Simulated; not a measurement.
# Lu2N2, HSE06 with spin-orbit coupling: a self-consistent calculation at fixed positions

Program: an electronic-structure code (development build), plane waves with its own PAW datasets. The cell is strained, with displaced atoms. It was generated, and needn't be a real material.

## Input

Lengths are in Å, energies in eV and positions fractional. Keys for the starting density, mixing and convergence are left out.

```yaml
crystal:
  lattice:
    - [-2.420277, 4.77377, 2.405966]
    - [2.382244, -0.007526, 2.382984]
    - [2.398811, 2.388199, -0.024093]
  atoms:
    - { symbol: Lu, position: [0.017415, 0.984299, 0.9865] }
    - { symbol: Lu, position: [0.489442, 0.503978, 0.991221] }
    - { symbol: "N", position: [0.235989, 0.749504, 0.560079] }
    - { symbol: "N", position: [0.744441, 0.264632, 0.587171] }
kpoints:
  mp_grid: { grid: [2, 4, 4], shift: [0, 0, 0] }
magnetization:
  noncollinear: true
  spin_orbit: true
scf:
  occupations: { method: cold, width: 0.078 }
hamiltonian:
  pseudopotentials: { kind: paw_fr }
  xc: hse06
basis:
  ecutwfc: 420
```

## Result

The hybrid ran on the mesh above. Its free energy and density were then corrected to a 3×6×6 mesh, by adding the change that a PBE run showed between the two meshes.

- Free energy: -30241.7518 eV per cell, -7560.4379 eV per atom (its zero depends on the PAW datasets)
- Valence electrons: 60
- k-points at the start of the run: 20
- Spin: spinor wavefunctions, with every site's spin moment under 0.01 μB

Electrons near each atom are the smooth valence density's integral over a sphere (radii in Å: Lu 1.40, N 1.02). The spheres may overlap, only waves up to 11 Å⁻¹ are summed, and the values aren't ionic charges.

| Atom | Electrons |
|---|---|
| Lu 1 | 23.18 |
| Lu 2 | 23.12 |
| N 3 | 4.99 |
| N 4 | 4.88 |

Long-wave Fourier components of the smooth valence density, as its integral over the cell times exp(-iG·r), in electrons:

| h k l | d, Å | Re | Im |
|---|---|---|---|
| 1 0 0 | 5.554 | 0.17 | -3.79 |
| 1 0 1 | 2.891 | -0.58 | -2.14 |
| 0 1 0 | 2.887 | -0.40 | 2.12 |
| 0 1 1 | 2.879 | 0.52 | 2.10 |
| 0 0 1 | 2.785 | 27.0 | 5.27 |
| 2 0 0 | 2.777 | 25.8 | -2.21 |
| 1 -1 0 | 2.760 | 25.8 | -2.58 |
| 1 1 1 | 2.748 | 26.7 | 5.58 |
| 1 1 0 | 2.401 | 35.3 | 0.56 |
| 1 -1 -1 | 2.400 | 33.7 | -0.65 |
| 2 0 1 | 2.389 | 34.4 | -1.11 |
| 1 0 -1 | 2.219 | -0.03 | -2.68 |
| 2 -1 0 | 2.196 | -0.54 | -6.45 |
| 2 1 1 | 2.187 | -0.64 | -2.37 |

This state isn't known to be the ground state.
